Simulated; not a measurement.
# VK3O8C, r2SCAN: a self-consistent calculation at fixed positions

Program: an electronic-structure code (development build), plane waves with its own PAW datasets. The cell matches entry 7121125 of the Crystallography Open Database, at 1.046 times its volume per atom.

## Input

Lengths are in Å, energies in eV and positions fractional. Keys for the starting density, mixing and convergence are left out.

```yaml
crystal:
  lattice:
    - [4.567383, 4.718107, 0.0]
    - [4.567383, -4.718107, 0.0]
    - [3.087044, 0.0, -4.773667]
  atoms:
    - { symbol: V, position: [0.41528, 0.41528, 0.79619] }
    - { symbol: K, position: [0.0055, 0.0055, 0.7153] }
    - { symbol: K, position: [0.77035, 0.33365, 0.15714] }
    - { symbol: K, position: [0.33365, 0.77035, 0.15714] }
    - { symbol: O, position: [0.3083, 0.3083, 0.1407] }
    - { symbol: O, position: [0.6639, 0.6639, 0.7278] }
    - { symbol: O, position: [0.6616, 0.6616, 0.3377] }
    - { symbol: O, position: [0.9232, 0.9232, 0.304] }
    - { symbol: O, position: [0.4437, 0.1649, 0.7023] }
    - { symbol: O, position: [0.1649, 0.4437, 0.7023] }
    - { symbol: O, position: [0.6468, 0.232, 0.7336] }
    - { symbol: O, position: [0.232, 0.6468, 0.7336] }
    - { symbol: C, position: [0.7554, 0.7554, 0.446] }
kpoints:
  mp_grid: { grid: [3, 3, 4], shift: [0.0, 0.0, 0.0] }
magnetization:
  spin_polarized: false
scf:
  occupations: { method: fermi_dirac }
  lower_state_search: "off"
hamiltonian:
  pseudopotentials: { kind: paw }
  xc: r2scan
basis:
  ecutwfc: 500
```

## Result

- Free energy: -12347.3152 eV per cell, -949.7935 eV per atom (its zero depends on the PAW datasets)
- Energy extrapolated to zero smearing: -12347.3152 eV per cell
- Valence electrons: 92
- k-points at the start of the run: 14
- Spin: not polarised

Electrons near each atom are the smooth valence density's integral over a sphere (radii in Å: V 1.40, K 1.40, O 0.95, C 1.06). The spheres may overlap, only waves up to 11 Å⁻¹ are summed, and the values aren't ionic charges.

| Atom | Electrons |
|---|---|
| V 1 | 13.87 |
| K 2 | 7.81 |
| K 3 | 7.83 |
| K 4 | 7.83 |
| O 5 | 5.69 |
| O 6 | 5.90 |
| O 7 | 5.95 |
| O 8 | 5.94 |
| O 9 | 5.68 |
| O 10 | 5.68 |
| O 11 | 5.66 |
| O 12 | 5.66 |
| C 13 | 5.70 |

Long-wave Fourier components of the smooth valence density, as the integral over the cell of the density times exp(-iG·r), in electrons:

| h k l | d, Å | Re | Im |
|---|---|---|---|
| 0 1 0 | 5.952 | -12.9 | -2.58 |
| 1 0 0 | 5.952 | -12.9 | -2.58 |
| 0 1 1 | 4.854 | 6.43 | -16.9 |
| 1 0 1 | 4.854 | 6.43 | -16.9 |
| 0 0 1 | 4.774 | 0.11 | 16.4 |
| 1 -1 0 | 4.718 | 18.1 | 0.00 |
| 1 1 1 | 4.362 | -12.6 | 1.99 |
| 1 1 0 | 3.835 | 11.8 | 12.2 |
| 1 -1 1 | 3.356 | -6.80 | 4.31 |
| 1 -1 -1 | 3.356 | -6.80 | -4.31 |
| 0 2 1 | 3.203 | 7.39 | 21.3 |
| 2 0 1 | 3.203 | 7.39 | 21.3 |
| 0 1 -1 | 3.135 | -14.0 | 0.00 |
| 1 0 -1 | 3.135 | -14.0 | 0.00 |

This state isn't known to be the ground state.
